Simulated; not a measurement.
# Mg3B4Al, PBE0: a self-consistent calculation at fixed positions

Program: an electronic-structure code (development build), plane waves with its own PAW datasets. The cell is a crystal's, with a point defect. It was generated, and needn't be a real material.

## Input

Lengths are in Å, energies in eV and positions fractional. Keys for the starting density, mixing and convergence are left out.

```yaml
crystal:
  lattice:
    - [3.064792, 0.043758, 0.004508]
    - [0.044086, 3.038809, 0.01665]
    - [0.012283, 0.045032, 8.373482]
  atoms:
    - { symbol: Mg, position: [0.487868, 0.023115, 0.999823] }
    - { symbol: Mg, position: [0.038887, 0.996761, 0.312972] }
    - { symbol: Mg, position: [0.020538, 0.980745, 0.709516] }
    - { symbol: B, position: [0.501349, 0.495857, 0.488862] }
    - { symbol: B, position: [0.034817, 0.501806, 0.105203] }
    - { symbol: B, position: [0.958127, 0.57819, 0.882469] }
    - { symbol: B, position: [0.508242, 0.513534, 0.222079] }
    - { symbol: Al, position: [0.501745, 0.504433, 0.775521] }
kpoints:
  mp_grid: { grid: [4, 4, 1], shift: [0, 0, 0] }
magnetization:
  spin_polarized: false
scf:
  occupations: { method: fermi_dirac }
hamiltonian:
  pseudopotentials: { kind: paw }
  xc: pbe0
basis:
  ecutwfc: 420
```

## Result

The hybrid ran on the mesh above. Its free energy and density were then corrected to a 6×6×2 mesh, by adding the change that a PBE run showed between the two meshes.

- Free energy: -6924.3882 eV per cell, -865.5485 eV per atom (its zero depends on the PAW datasets)
- Valence electrons: 45
- k-points at the start of the run: 10
- Spin: not polarised

Electrons near each atom are the smooth valence density's integral over a sphere (radii in Å: Mg 1.40, B 1.15, Al 1.40). The spheres may overlap, only waves up to 11 Å⁻¹ are summed, and the values aren't ionic charges.

| Atom | Electrons |
|---|---|
| Mg 1 | 9.95 |
| Mg 2 | 9.59 |
| Mg 3 | 10.23 |
| B 4 | 2.36 |
| B 5 | 3.19 |
| B 6 | 3.69 |
| B 7 | 3.07 |
| Al 8 | 3.91 |

Long-wave Fourier components of the smooth valence density, as its integral over the cell times exp(-iG·r), in electrons:

| h k l | d, Å | Re | Im |
|---|---|---|---|
| 0 0 1 | 8.373 | 5.82 | 0.20 |
| 0 0 2 | 4.186 | -5.30 | 2.05 |
| 1 0 0 | 3.064 | 6.43 | -3.03 |
| 0 1 0 | 3.038 | 15.2 | 0.90 |
| 1 0 1 | 2.880 | -9.49 | 1.89 |
| 1 0 -1 | 2.875 | -7.28 | -1.06 |
| 0 1 1 | 2.865 | 0.34 | 0.41 |
| 0 1 -1 | 2.846 | 2.52 | -1.78 |
| 0 0 3 | 2.791 | 14.4 | -1.89 |
| 1 0 2 | 2.476 | -15.9 | 2.93 |
| 0 1 2 | 2.471 | -4.12 | -0.18 |
| 1 0 -2 | 2.469 | -16.2 | -0.40 |
| 0 1 -2 | 2.446 | -3.60 | -3.45 |
| 1 1 0 | 2.189 | 5.63 | -0.74 |

This state isn't known to be the ground state.
